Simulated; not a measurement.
# PdMn3N, r2SCAN: a self-consistent calculation at fixed positions

Program: an electronic-structure code (development build), plane waves with its own PAW datasets. The cell is disordered. It was generated, and needn't be a real material.

## Input

Lengths are in Å, energies in eV and positions fractional. Keys for the starting density, mixing and convergence are left out.

```yaml
crystal:
  lattice:
    - [3.787055, -0.908888, -0.356082]
    - [-0.733756, 4.72628, 0.431047]
    - [-0.410876, 0.301198, 3.852003]
  atoms:
    - { symbol: Pd, position: [0.004635, 0.351905, 0.506241] }
    - { symbol: Mn, position: [0.285384, 0.68855, 0.988007] }
    - { symbol: Mn, position: [0.963229, 0.009015, 0.082185] }
    - { symbol: Mn, position: [0.589962, 0.34281, 0.916171] }
    - { symbol: "N", position: [0.467085, 0.990585, 0.392503] }
kpoints:
  mp_grid: { grid: [5, 4, 5], shift: [0.5, 0.5, 0.0] }
magnetization:
  spin_polarized: false
scf:
  occupations: { method: fermi_dirac }
  lower_state_search: "off"
hamiltonian:
  pseudopotentials: { kind: paw }
  xc: r2scan
basis:
  ecutwfc: 500
```

## Result

- Free energy: -19075.9451 eV per cell, -3815.1890 eV per atom (its zero depends on the PAW datasets)
- Energy extrapolated to zero smearing: -19075.7992 eV per cell
- Valence electrons: 68
- k-points at the start of the run: 50
- Spin: not polarised

Electrons near each atom are the smooth valence density's integral over a sphere (radii in Å: Pd 1.40, Mn 1.40, N 1.02). The spheres may overlap, only waves up to 11 Å⁻¹ are summed, and the values aren't ionic charges.

| Atom | Electrons |
|---|---|
| Pd 1 | 17.67 |
| Mn 2 | 14.69 |
| Mn 3 | 14.71 |
| Mn 4 | 14.72 |
| N 5 | 4.62 |

Long-wave Fourier components of the smooth valence density, as its integral over the cell times exp(-iG·r), in electrons:

| h k l | d, Å | Re | Im |
|---|---|---|---|
| 0 1 0 | 4.405 | -3.72 | -10.9 |
| 0 0 1 | 3.775 | 15.5 | -0.86 |
| 1 0 0 | 3.566 | 8.41 | -3.60 |
| 1 -1 0 | 3.445 | -9.16 | 8.34 |
| 0 1 1 | 3.038 | 8.37 | 0.13 |
| 1 -1 -1 | 2.911 | 3.91 | -5.82 |
| 1 0 -1 | 2.820 | -8.35 | 4.52 |
| 0 1 -1 | 2.721 | 0.53 | 19.7 |
| 1 0 1 | 2.412 | -9.34 | -8.13 |
| 1 1 0 | 2.383 | 16.9 | -1.56 |
| 1 -1 1 | 2.289 | 11.8 | -10.5 |
| 1 -2 0 | 2.276 | 16.8 | 3.62 |
| 0 2 0 | 2.202 | -1.06 | 9.23 |
| 1 -2 -1 | 2.165 | 24.4 | 17.2 |

This state isn't known to be the ground state.
